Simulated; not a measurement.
# Sb4Na2Fe2, r2SCAN with spin-orbit coupling: a self-consistent calculation at fixed positions

Program: an electronic-structure code (development build), plane waves with its own PAW datasets. The cell is a known structure type with other elements put in, at an estimated volume. It was generated, and needn't be a real material.

## Input

Lengths are in Å, energies in eV and positions fractional. Keys for the starting density, mixing and convergence are left out.

```yaml
crystal:
  lattice:
    - [0.0, 0.0, 5.834262]
    - [6.752618, 0.0, 0.0]
    - [3.376309, 5.850469, -2.917131]
  atoms:
    - { symbol: Sb, position: [0.865, 0.085, 0.23] }
    - { symbol: Sb, position: [0.635, 0.915, 0.77] }
    - { symbol: Sb, position: [0.135, 0.315, 0.77] }
    - { symbol: Sb, position: [0.365, 0.685, 0.23] }
    - { symbol: Na, position: [0.28, 0.72, 0.56] }
    - { symbol: Na, position: [0.72, 0.28, 0.44] }
    - { symbol: Fe, position: [0.0, 0.0, 0.0] }
    - { symbol: Fe, position: [0.5, 0.0, 0.0] }
kpoints:
  mp_grid: { grid: [4, 3, 3], shift: [0.5, 0.0, 0.0] }
magnetization:
  noncollinear: true
  spin_orbit: true
scf:
  occupations: { method: cold, width: 0.1006 }
hamiltonian:
  pseudopotentials: { kind: paw_fr }
  xc: r2scan
basis:
  ecutwfc: 500
```

## Result

- Free energy: -37896.0688 eV per cell, -4737.0086 eV per atom (its zero depends on the PAW datasets)
- Energy extrapolated to zero smearing: -37896.0668 eV per cell
- Valence electrons: 110
- k-points at the start of the run: 12
- Spin: spinor wavefunctions, with every site's spin moment under 0.01 μB

Electrons near each atom are the smooth valence density's integral over a sphere (radii in Å: Sb 1.40, Na 1.40, Fe 1.40). The spheres may overlap, only waves up to 11 Å⁻¹ are summed, and the values aren't ionic charges.

| Atom | Electrons |
|---|---|
| Sb 1 | 13.26 |
| Sb 2 | 13.26 |
| Sb 3 | 13.26 |
| Sb 4 | 13.26 |
| Na 5 | 8.47 |
| Na 6 | 8.47 |
| Fe 7 | 16.07 |
| Fe 8 | 16.05 |

Long-wave Fourier components of the smooth valence density, as its integral over the cell times exp(-iG·r), in electrons:

| h k l | d, Å | Re | Im |
|---|---|---|---|
| 0 0 1 | 5.851 | 20.5 | 0.00 |
| 0 1 0 | 5.849 | 37.9 | 0.00 |
| 0 1 1 | 5.849 | 37.9 | 0.00 |
| 1 0 0 | 5.221 | -2.91 | 0.00 |
| 1 0 -1 | 5.221 | -2.91 | 0.00 |
| 1 1 0 | 4.415 | 15.1 | 0.00 |
| 1 -1 -1 | 4.415 | 15.1 | 0.00 |
| 1 1 1 | 3.524 | -13.1 | -37.8 |
| 1 1 -1 | 3.524 | -13.1 | 37.8 |
| 1 -1 0 | 3.524 | -13.1 | 37.8 |
| 1 -1 -2 | 3.524 | -13.1 | -37.8 |
| 0 1 2 | 3.377 | 25.0 | 0.00 |
| 0 1 -1 | 3.377 | 25.0 | 0.00 |
| 0 2 1 | 3.376 | 6.66 | 0.00 |

A later search on this cell and these settings reached a lower state, so the state above isn't the ground state.
